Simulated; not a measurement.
# Ru2Zn6, r2SCANh: a self-consistent calculation at fixed positions

Program: an electronic-structure code (development build), plane waves with its own PAW datasets. The cell is strained, with displaced atoms. It was generated, and needn't be a real material.

## Input

Lengths are in Å, energies in eV and positions fractional. Keys for the starting density, mixing and convergence are left out.

```yaml
crystal:
  lattice:
    - [0.002712, 3.830778, 0.042985]
    - [3.864544, 0.002712, -0.136079]
    - [2.214363, 1.828066, -8.17187]
  atoms:
    - { symbol: Ru, position: [0.130665, 0.123049, 0.761457] }
    - { symbol: Ru, position: [0.900777, 0.852295, 0.244857] }
    - { symbol: Zn, position: [0.480724, 0.999652, 0.009308] }
    - { symbol: Zn, position: [0.023637, 0.507368, 0.005953] }
    - { symbol: Zn, position: [0.743342, 0.250174, 0.504736] }
    - { symbol: Zn, position: [0.253628, 0.757637, 0.495667] }
    - { symbol: Zn, position: [0.608796, 0.613213, 0.752615] }
    - { symbol: Zn, position: [0.392306, 0.369751, 0.253887] }
kpoints:
  mp_grid: { grid: [3, 3, 2], shift: [0, 0, 0] }
magnetization:
  spin_polarized: false
scf:
  occupations: { method: gaussian, width: 0.2569 }
hamiltonian:
  pseudopotentials: { kind: paw }
  xc: r2scanh
basis:
  ecutwfc: 500
```

## Result

The hybrid ran on the mesh above. Its free energy and density were then corrected to a 5×5×3 mesh, by adding the change that an r2SCAN run showed between the two meshes.

- Free energy: -31730.9259 eV per cell, -3966.3657 eV per atom (its zero depends on the PAW datasets)
- Valence electrons: 104
- k-points at the start of the run: 10
- Spin: not polarised

Electrons near each atom are the smooth valence density's integral over a sphere (radii in Å: Ru 1.40, Zn 1.40). The spheres may overlap, only waves up to 11 Å⁻¹ are summed, and the values aren't ionic charges.

| Atom | Electrons |
|---|---|
| Ru 1 | 15.02 |
| Ru 2 | 15.07 |
| Zn 3 | 11.43 |
| Zn 4 | 11.41 |
| Zn 5 | 11.33 |
| Zn 6 | 11.33 |
| Zn 7 | 11.35 |
| Zn 8 | 11.39 |

Long-wave Fourier components of the smooth valence density, as the integral over the cell of the density times exp(-iG·r), in electrons:

| h k l | d, Å | Re | Im |
|---|---|---|---|
| 0 0 1 | 8.109 | 1.41 | -1.09 |
| 0 0 2 | 4.054 | -4.71 | -0.16 |
| 0 1 1 | 3.813 | 5.38 | 0.89 |
| 1 0 0 | 3.746 | 1.99 | -4.22 |
| 1 0 1 | 3.709 | 4.16 | -3.97 |
| 0 1 0 | 3.695 | 2.02 | 0.90 |
| 0 1 2 | 3.249 | 0.26 | -0.24 |
| 1 0 -1 | 3.159 | -0.43 | -1.31 |
| 1 0 2 | 3.093 | 0.31 | -0.67 |
| 0 1 -1 | 3.041 | -3.05 | 0.12 |
| 1 1 1 | 2.721 | 1.55 | 1.33 |
| 1 -1 0 | 2.715 | 1.05 | -4.65 |
| 0 0 3 | 2.703 | -2.69 | -2.07 |
| 1 -1 -1 | 2.626 | 4.33 | -0.83 |

This state isn't known to be the ground state.
